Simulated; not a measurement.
# SnTa2O3Ir3, a composed functional: a self-consistent calculation at fixed positions

Program: an electronic-structure code (development build), plane waves with its own PAW datasets. The cell is a stack of two films. It was generated, and needn't be a real material.

## Input

Lengths are in Å, energies in eV and positions fractional. Keys for the starting density, mixing and convergence are left out.

```yaml
crystal:
  lattice:
    - [3.836678, 0.043182, 0.022725]
    - [-0.043182, -3.727965, -0.02357]
    - [0.051074, 0.052972, 8.722547]
  atoms:
    - { symbol: Sn, position: [0.979822, 0.883089, 0.115359] }
    - { symbol: Ta, position: [0.496914, 0.386354, 0.320793] }
    - { symbol: O, position: [0.465136, 0.35965, 0.116571] }
    - { symbol: O, position: [0.481404, 0.89797, 0.330092] }
    - { symbol: O, position: [0.008693, 0.376302, 0.342788] }
    - { symbol: Ir, position: [0.965967, 0.448933, 0.626299] }
    - { symbol: Ir, position: [0.001346, 0.960194, 0.832273] }
    - { symbol: Ir, position: [0.489361, 0.416589, 0.8388] }
    - { symbol: Ta, position: [0.484607, 0.921694, 0.611933] }
kpoints:
  mp_grid: { grid: [5, 5, 2], shift: [0.5, 0.0, 0.5] }
magnetization:
  spin_polarized: false
scf:
  occupations: { method: fermi_dirac }
  lower_state_search: "off"
hamiltonian:
  pseudopotentials: { kind: paw }
  xc: { exchange: rpbe, correlation: vwn5 }
basis:
  ecutwfc: 420
```

## Result

- Free energy: -63998.7618 eV per cell, -7110.9735 eV per atom (its zero depends on the PAW datasets)
- Energy extrapolated to zero smearing: -63998.6927 eV per cell
- Valence electrons: 109
- k-points at the start of the run: 25
- Spin: not polarised

Electrons near each atom are the smooth valence density's integral over a sphere (radii in Å: Sn 1.40, Ta 1.40, O 0.95, Ir 1.40). The spheres may overlap, only waves up to 11 Å⁻¹ are summed, and the values aren't ionic charges.

| Atom | Electrons |
|---|---|
| Sn 1 | 12.26 |
| Ta 2 | 12.80 |
| O 3 | 5.84 |
| O 4 | 6.00 |
| O 5 | 5.89 |
| Ir 6 | 16.36 |
| Ir 7 | 16.45 |
| Ir 8 | 16.19 |
| Ta 9 | 11.44 |

Long-wave Fourier components of the smooth valence density, as its integral over the cell times exp(-iG·r), in electrons:

| h k l | d, Å | Re | Im |
|---|---|---|---|
| 0 0 1 | 8.722 | -0.99 | 13.4 |
| 0 0 2 | 4.361 | -19.9 | 1.58 |
| 1 0 0 | 3.836 | 0.18 | 0.00 |
| 0 1 0 | 3.727 | -4.58 | -6.10 |
| 1 0 1 | 3.526 | 2.64 | 6.35 |
| 1 0 -1 | 3.496 | 5.21 | -8.38 |
| 0 1 -1 | 3.442 | 8.60 | 2.37 |
| 0 1 1 | 3.412 | 7.24 | 2.67 |
| 0 0 3 | 2.907 | -1.11 | 3.97 |
| 1 0 2 | 2.897 | 6.23 | -10.8 |
| 1 0 -2 | 2.864 | 0.39 | 12.1 |
| 0 1 -2 | 2.850 | -5.06 | 6.29 |
| 0 1 2 | 2.816 | 10.2 | 1.83 |
| 1 -1 0 | 2.704 | 9.93 | -8.47 |

This state isn't known to be the ground state.
